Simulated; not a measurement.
# N3O6CdCs, a composed functional: a self-consistent calculation at fixed positions

Program: an electronic-structure code (development build), plane waves with its own PAW datasets. The cell is a slab in vacuum. It was generated, and needn't be a real material.

## Input

Lengths are in Å, energies in eV and positions fractional. Keys for the starting density, mixing and convergence are left out.

```yaml
crystal:
  lattice:
    - [7.917126, 0.0, 0.0]
    - [0.145724, -5.339787, 0.0]
    - [0.0, 0.0, 20.28211544]
  atoms:
    - { symbol: "N", position: [0.591525, 0.043494, 0.43409375] }
    - { symbol: "N", position: [0.266491, 0.510383, 0.54597924] }
    - { symbol: "N", position: [0.020988, 0.095195, 0.42637192] }
    - { symbol: O, position: [0.493496, 0.853041, 0.44097243] }
    - { symbol: O, position: [0.233729, 0.620484, 0.49325159] }
    - { symbol: O, position: [0.164655, 0.00701, 0.41908843] }
    - { symbol: Cd, position: [0.301693, 0.034903, 0.52664579] }
    - { symbol: O, position: [0.545028, 0.268929, 0.44968796] }
    - { symbol: O, position: [0.37592, 0.587165, 0.58091157] }
    - { symbol: O, position: [0.957813, 0.091491, 0.48338714] }
    - { symbol: Cs, position: [0.793245, 0.567463, 0.54028536] }
kpoints:
  mp_grid: { grid: [3, 4, 1], shift: [0.0, 0.5, 0.0] }
magnetization:
  spin_polarized: false
scf:
  occupations: { method: methfessel_paxton, width: 0.0117 }
  lower_state_search: "off"
hamiltonian:
  pseudopotentials: { kind: paw }
  xc: { exchange: slater, correlation: pbe }
efield:
  axis: 3
  dipole_correction: true
basis:
  ecutwfc: 420
```

## Result

- Free energy: -17879.3725 eV per cell, -1625.3975 eV per atom (its zero depends on the PAW datasets)
- Energy extrapolated to zero smearing: -17879.3725 eV per cell
- Valence electrons: 80
- k-points at the start of the run: 6
- Spin: not polarised

Electrons near each atom are the smooth valence density's integral over a sphere (radii in Å: N 1.02, O 0.95, Cd 1.40, Cs 1.40). The spheres may overlap, only waves up to 11 Å⁻¹ are summed, and the values aren't ionic charges.

| Atom | Electrons |
|---|---|
| N 1 | 5.65 |
| N 2 | 6.23 |
| N 3 | 6.01 |
| O 4 | 5.75 |
| O 5 | 5.89 |
| O 6 | 5.91 |
| Cd 7 | 18.53 |
| O 8 | 5.77 |
| O 9 | 6.01 |
| O 10 | 5.88 |
| Cs 11 | 6.65 |

Long-wave Fourier components of the smooth valence density, as its integral over the cell times exp(-iG·r), in electrons:

| h k l | d, Å | Re | Im |
|---|---|---|---|
| 0 0 1 | 20.282 | -75.2 | -2.41 |
| 0 0 2 | 10.141 | 61.9 | 3.93 |
| 1 0 0 | 7.914 | -10.1 | -25.1 |
| 1 0 1 | 7.373 | 12.5 | 22.5 |
| 1 0 -1 | 7.373 | 6.13 | 25.2 |
| 0 0 3 | 6.761 | -43.5 | -3.95 |
| 1 0 2 | 6.239 | -13.4 | -18.3 |
| 1 0 -2 | 6.239 | -1.07 | -22.5 |
| 0 1 0 | 5.340 | 18.7 | -2.30 |
| 0 1 1 | 5.164 | -21.0 | -6.82 |
| 0 1 -1 | 5.164 | -14.4 | 11.5 |
| 1 0 3 | 5.140 | 12.9 | 13.8 |
| 1 0 -3 | 5.140 | -4.56 | 17.4 |
| 0 0 4 | 5.071 | 24.1 | 2.32 |

This state isn't known to be the ground state.
